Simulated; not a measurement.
# Ba2FeNbO6, r2SCAN: a self-consistent calculation at fixed positions

Program: an electronic-structure code (development build), plane waves with its own PAW datasets. The cell is a known structure type with other elements put in, at an estimated volume. It was generated, and needn't be a real material.

## Input

Lengths are in Å, energies in eV and positions fractional. Keys for the starting density, mixing and convergence are left out.

```yaml
crystal:
  lattice:
    - [0.0, 4.065824, 4.065824]
    - [4.065824, 0.0, 4.065824]
    - [4.065824, 4.065824, 0.0]
  atoms:
    - { symbol: Ba, position: [0.25, 0.25, 0.25] }
    - { symbol: Ba, position: [0.75, 0.75, 0.75] }
    - { symbol: Fe, position: [0.5, 0.5, 0.5] }
    - { symbol: Nb, position: [0.0, 0.0, 0.0] }
    - { symbol: O, position: [0.741, 0.259, 0.259] }
    - { symbol: O, position: [0.259, 0.741, 0.259] }
    - { symbol: O, position: [0.259, 0.741, 0.741] }
    - { symbol: O, position: [0.741, 0.259, 0.741] }
    - { symbol: O, position: [0.259, 0.259, 0.741] }
    - { symbol: O, position: [0.741, 0.741, 0.259] }
kpoints:
  mp_grid: { grid: [4, 4, 4], shift: [0.0, 0.0, 0.0] }
magnetization:
  spin_polarized: false
scf:
  occupations: { method: gaussian, width: 0.0355 }
  lower_state_search: "off"
hamiltonian:
  pseudopotentials: { kind: paw }
  xc: r2scan
basis:
  ecutwfc: 500
```

## Result

- Free energy: -24400.5003 eV per cell, -2440.0500 eV per atom (its zero depends on the PAW datasets)
- Energy extrapolated to zero smearing: -24400.4954 eV per cell
- Valence electrons: 85
- k-points at the start of the run: 8
- Spin: not polarised

Electrons near each atom are the smooth valence density's integral over a sphere (radii in Å: Ba 1.40, Fe 1.40, Nb 1.40, O 0.95). The spheres may overlap, only waves up to 11 Å⁻¹ are summed, and the values aren't ionic charges.

| Atom | Electrons |
|---|---|
| Ba 1 | 7.41 |
| Ba 2 | 7.41 |
| Fe 3 | 16.41 |
| Nb 4 | 11.36 |
| O 5 | 5.69 |
| O 6 | 5.69 |
| O 7 | 5.69 |
| O 8 | 5.69 |
| O 9 | 5.69 |
| O 10 | 5.69 |

Long-wave Fourier components of the smooth valence density, as its integral over the cell times exp(-iG·r), in electrons:

| h k l | d, Å | Re | Im |
|---|---|---|---|
| 0 0 1 | 4.695 | -5.99 | 0.00 |
| 0 1 0 | 4.695 | -5.99 | 0.00 |
| 1 0 0 | 4.695 | -5.99 | 0.00 |
| 1 1 1 | 4.695 | -5.99 | 0.00 |
| 0 1 1 | 4.066 | 21.3 | 0.00 |
| 1 0 1 | 4.066 | 21.3 | 0.00 |
| 1 1 0 | 4.066 | 21.3 | 0.00 |
| 0 1 -1 | 2.875 | 14.9 | 0.00 |
| 1 0 -1 | 2.875 | 14.9 | 0.00 |
| 1 1 2 | 2.875 | 14.9 | 0.00 |
| 1 2 1 | 2.875 | 14.9 | 0.00 |
| 1 -1 0 | 2.875 | 14.9 | 0.00 |
| 2 1 1 | 2.875 | 14.9 | 0.00 |
| 0 1 2 | 2.452 | -4.37 | 0.00 |

This state isn't known to be the ground state.
